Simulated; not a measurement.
# B2Co3Hf, revPBE: a self-consistent calculation at fixed positions

Program: an electronic-structure code (development build), plane waves with its own PAW datasets. The cell is strained, with displaced atoms. It was generated, and needn't be a real material.

## Input

Lengths are in Å, energies in eV and positions fractional. Keys for the starting density, mixing and convergence are left out.

```yaml
crystal:
  lattice:
    - [2.473779, 4.160857, 0.011885]
    - [-2.526438, 4.19126, 0.024764]
    - [-0.008079, 0.013273, 3.09284]
  atoms:
    - { symbol: B, position: [0.360169, 0.271674, 0.96888] }
    - { symbol: B, position: [0.643434, 0.650167, 0.027715] }
    - { symbol: Co, position: [0.52425, 0.508435, 0.447855], spin: 3, spin_axis: [0.31529, 0.66477, -0.67726] }
    - { symbol: Co, position: [0.509236, 0.975225, 0.482334], spin: 3, spin_axis: [-0.80939, 0.43125, 0.39864] }
    - { symbol: Co, position: [0.045189, 0.524611, 0.496373], spin: 3, spin_axis: [0.87931, -0.27148, -0.39129] }
    - { symbol: Hf, position: [0.07097, 0.935176, 0.999057] }
kpoints:
  mp_grid: { grid: [4, 4, 6], shift: [0.0, 0.5, 0.0] }
magnetization:
  noncollinear: true
  spin_orbit: false
scf:
  occupations: { method: fermi_dirac }
hamiltonian:
  pseudopotentials: { kind: paw }
  xc: revpbe
basis:
  ecutwfc: 420
```

## Result

- Free energy: -31434.0518 eV per cell, -5239.0086 eV per atom (its zero depends on the PAW datasets)
- Energy extrapolated to zero smearing: -31434.0136 eV per cell
- Valence electrons: 83
- k-points at the start of the run: 96
- Spin: spinor wavefunctions, with every site's spin moment under 0.01 μB

Electrons near each atom are the smooth valence density's integral over a sphere (radii in Å: B 1.15, Co 1.39, Hf 1.40). The spheres may overlap, only waves up to 11 Å⁻¹ are summed, and the values aren't ionic charges.

| Atom | Electrons |
|---|---|
| B 1 | 3.00 |
| B 2 | 3.46 |
| Co 3 | 17.78 |
| Co 4 | 17.63 |
| Co 5 | 17.31 |
| Hf 6 | 24.15 |

Long-wave Fourier components of the smooth valence density, as its integral over the cell times exp(-iG·r), in electrons:

| h k l | d, Å | Re | Im |
|---|---|---|---|
| 0 1 0 | 4.313 | 3.19 | 13.3 |
| 1 0 0 | 4.267 | 1.33 | -10.0 |
| 1 1 0 | 4.176 | 5.49 | 0.50 |
| 0 0 1 | 3.093 | -17.2 | -5.78 |
| 0 1 1 | 2.524 | 24.9 | 4.65 |
| 1 0 1 | 2.504 | 24.3 | -0.86 |
| 1 0 -1 | 2.504 | 22.5 | -10.4 |
| 0 1 -1 | 2.503 | 23.2 | -1.10 |
| 1 -1 0 | 2.500 | 0.60 | -9.15 |
| 1 1 1 | 2.496 | 24.0 | -4.48 |
| 1 1 -1 | 2.475 | 26.1 | -0.22 |
| 1 2 0 | 2.445 | 3.03 | 0.15 |
| 2 1 0 | 2.420 | 7.06 | 5.35 |
| 0 2 0 | 2.157 | 37.6 | 8.00 |

This state isn't known to be the ground state.
